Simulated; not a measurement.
# O4P4H4Au4, a composed functional: a self-consistent calculation at fixed positions

Program: an electronic-structure code (development build), plane waves with its own PAW datasets. The cell is a known structure type with other elements put in, at an estimated volume. It was generated, and needn't be a real material.

## Input

Lengths are in Å, energies in eV and positions fractional. Keys for the starting density, mixing and convergence are left out.

```yaml
crystal:
  lattice:
    - [4.901041, 0.0, 0.0]
    - [0.0, 5.846094, 0.0]
    - [0.0, 0.0, 6.771396]
  atoms:
    - { symbol: O, position: [0.5348, 0.0965, 0.1222] }
    - { symbol: O, position: [0.9652, 0.9035, 0.6222] }
    - { symbol: O, position: [0.0348, 0.4035, 0.8778] }
    - { symbol: O, position: [0.4652, 0.5965, 0.3778] }
    - { symbol: P, position: [0.4099, 0.1076, 0.6233] }
    - { symbol: P, position: [0.0901, 0.8924, 0.1233] }
    - { symbol: P, position: [0.9099, 0.3924, 0.3767] }
    - { symbol: P, position: [0.5901, 0.6076, 0.8767] }
    - { symbol: H, position: [0.3565, 0.0076, 0.1305] }
    - { symbol: H, position: [0.1435, 0.9924, 0.6305] }
    - { symbol: H, position: [0.8565, 0.4924, 0.8695] }
    - { symbol: H, position: [0.6435, 0.5076, 0.3695] }
    - { symbol: Au, position: [0.2459, 0.5066, 0.6159] }
    - { symbol: Au, position: [0.2541, 0.4934, 0.1159] }
    - { symbol: Au, position: [0.7459, 0.9934, 0.3841] }
    - { symbol: Au, position: [0.7541, 0.0066, 0.8841] }
kpoints:
  mp_grid: { grid: [4, 3, 3], shift: [0.0, 0.0, 0.0] }
magnetization:
  spin_polarized: false
scf:
  occupations: { method: tetrahedron }
  lower_state_search: "off"
hamiltonian:
  pseudopotentials: { kind: paw }
  xc:
    exchange: { pbe: { weight: 1.0, kappa: 0.63, mu: 0.2489 } }
    correlation: { pbe: { weight: 1.0, beta: 0.0722 } }
basis:
  ecutwfc: 420
```

## Result

- Free energy: -58086.1118 eV per cell, -3630.3820 eV per atom (its zero depends on the PAW datasets)
- Valence electrons: 124
- k-points at the start of the run: 12
- Spin: not polarised

Electrons near each atom are the smooth valence density's integral over a sphere (radii in Å: O 0.95, P 1.39, H 0.66, Au 1.40). The spheres may overlap, only waves up to 11 Å⁻¹ are summed, and the values aren't ionic charges.

| Atom | Electrons |
|---|---|
| O 1 | 5.79 |
| O 2 | 5.79 |
| O 3 | 5.79 |
| O 4 | 5.79 |
| P 5 | 4.76 |
| P 6 | 4.76 |
| P 7 | 4.76 |
| P 8 | 4.76 |
| H 9 | 1.12 |
| H 10 | 1.12 |
| H 11 | 1.12 |
| H 12 | 1.12 |
| Au 13 | 18.08 |
| Au 14 | 18.08 |
| Au 15 | 18.08 |
| Au 16 | 18.08 |

Long-wave Fourier components of the smooth valence density, as its integral over the cell times exp(-iG·r), in electrons:

| h k l | d, Å | Re | Im |
|---|---|---|---|
| 0 1 1 | 4.425 | 0.00 | -4.90 |
| 0 1 -1 | 4.425 | 0.00 | -4.90 |
| 1 0 1 | 3.970 | 0.00 | 9.28 |
| 1 0 -1 | 3.970 | 0.00 | -9.28 |
| 1 1 0 | 3.756 | 0.00 | 51.6 |
| 1 -1 0 | 3.756 | 0.00 | 51.6 |
| 0 0 2 | 3.386 | 6.46 | 0.00 |
| 1 1 1 | 3.284 | -6.75 | -2.10 |
| 1 1 -1 | 3.284 | -6.75 | 2.10 |
| 1 -1 1 | 3.284 | -6.75 | 2.10 |
| 1 -1 -1 | 3.284 | -6.75 | -2.10 |
| 0 1 2 | 2.930 | 0.00 | 23.6 |
| 0 1 -2 | 2.930 | 0.00 | -23.6 |
| 0 2 0 | 2.923 | 54.9 | 0.00 |

This state isn't known to be the ground state.
